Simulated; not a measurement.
# Sn2Er2Au2, PBE: a self-consistent calculation at fixed positions

Program: an electronic-structure code (development build), plane waves with its own PAW datasets. The cell matches entry 1510129 of the Crystallography Open Database, at 1.013 times its volume per atom.

## Input

Lengths are in Å, energies in eV and positions fractional. Keys for the starting density, mixing and convergence are left out.

```yaml
crystal:
  lattice:
    - [3.31684147, 6.63368295, 3.31684147]
    - [3.31684147, 0.0, 3.31684147]
    - [-3.31684147, 0.0, 3.31684147]
  atoms:
    - { symbol: Sn, position: [0.0, 0.0, 0.0], spin: 0.0 }
    - { symbol: Sn, position: [0.5, 0.0, 0.5], spin: 0.0 }
    - { symbol: Er, position: [0.0, 0.5, 0.5], spin: 3.0 }
    - { symbol: Er, position: [0.5, 0.5, 0.0], spin: 3.0 }
    - { symbol: Au, position: [0.25, 0.25, 0.0], spin: 0.0 }
    - { symbol: Au, position: [0.75, 0.25, 0.5], spin: 0.0 }
kpoints:
  mp_grid: { grid: [3, 5, 4], shift: [0.0, 0.0, 0.0] }
magnetization:
  spin_polarized: true
scf:
  occupations: { method: tetrahedron }
hamiltonian:
  pseudopotentials: { kind: paw }
  xc: pbe
basis:
  ecutwfc: 420
```

## Result

- Free energy: -62526.0108 eV per cell, -10421.0018 eV per atom (its zero depends on the PAW datasets)
- Valence electrons: 110
- k-points at the start of the run: 31 (the crystal's symmetry wasn't imposed)
- Spin: collinear
- Total spin moment of the cell: about 5.6 μB

Electrons near each atom are the smooth valence density's integral over a sphere (radii in Å: Sn 1.40, Er 1.40, Au 1.40). The spheres may overlap, only waves up to 11 Å⁻¹ are summed, and the values aren't ionic charges. The spin moments are the program's own, from other spheres that don't overlap.

| Atom | Electrons | Spin moment, μB |
|---|---|---|
| Sn 1 | 12.32 | 0.03 |
| Sn 2 | 12.32 | 0.03 |
| Er 3 | 19.96 | 2.67 |
| Er 4 | 19.96 | 2.67 |
| Au 5 | 18.04 | 0.02 |
| Au 6 | 18.04 | 0.02 |

Long-wave Fourier components of the smooth valence density, as its integral over the cell times exp(-iG·r), in electrons:

| h k l | d, Å | Re | Im |
|---|---|---|---|
| 1 0 1 | 3.830 | -13.5 | -28.0 |
| 1 0 -1 | 3.830 | -13.5 | -28.0 |
| 2 1 0 | 3.830 | -13.5 | 28.0 |
| 0 1 0 | 3.830 | -13.5 | -28.0 |
| 2 0 0 | 3.317 | 23.0 | 0.00 |
| 1 1 1 | 3.317 | 23.0 | 0.00 |
| 1 1 -1 | 3.317 | 23.0 | 0.00 |
| 1 -1 1 | 2.345 | 54.4 | 0.00 |
| 1 -1 -1 | 2.345 | 54.4 | 0.00 |
| 3 1 1 | 2.345 | 54.4 | 0.00 |
| 3 1 -1 | 2.345 | 54.4 | 0.00 |
| 0 0 2 | 2.345 | 54.4 | 0.00 |
| 2 2 0 | 2.345 | 54.4 | 0.00 |
| 3 0 -1 | 2.000 | -10.0 | 13.8 |

A later search on this cell and these settings reached a state 1.1 meV per atom lower, so the state above isn't the ground state. An open f shell has many self-consistent states, and a run often ends in a higher one.
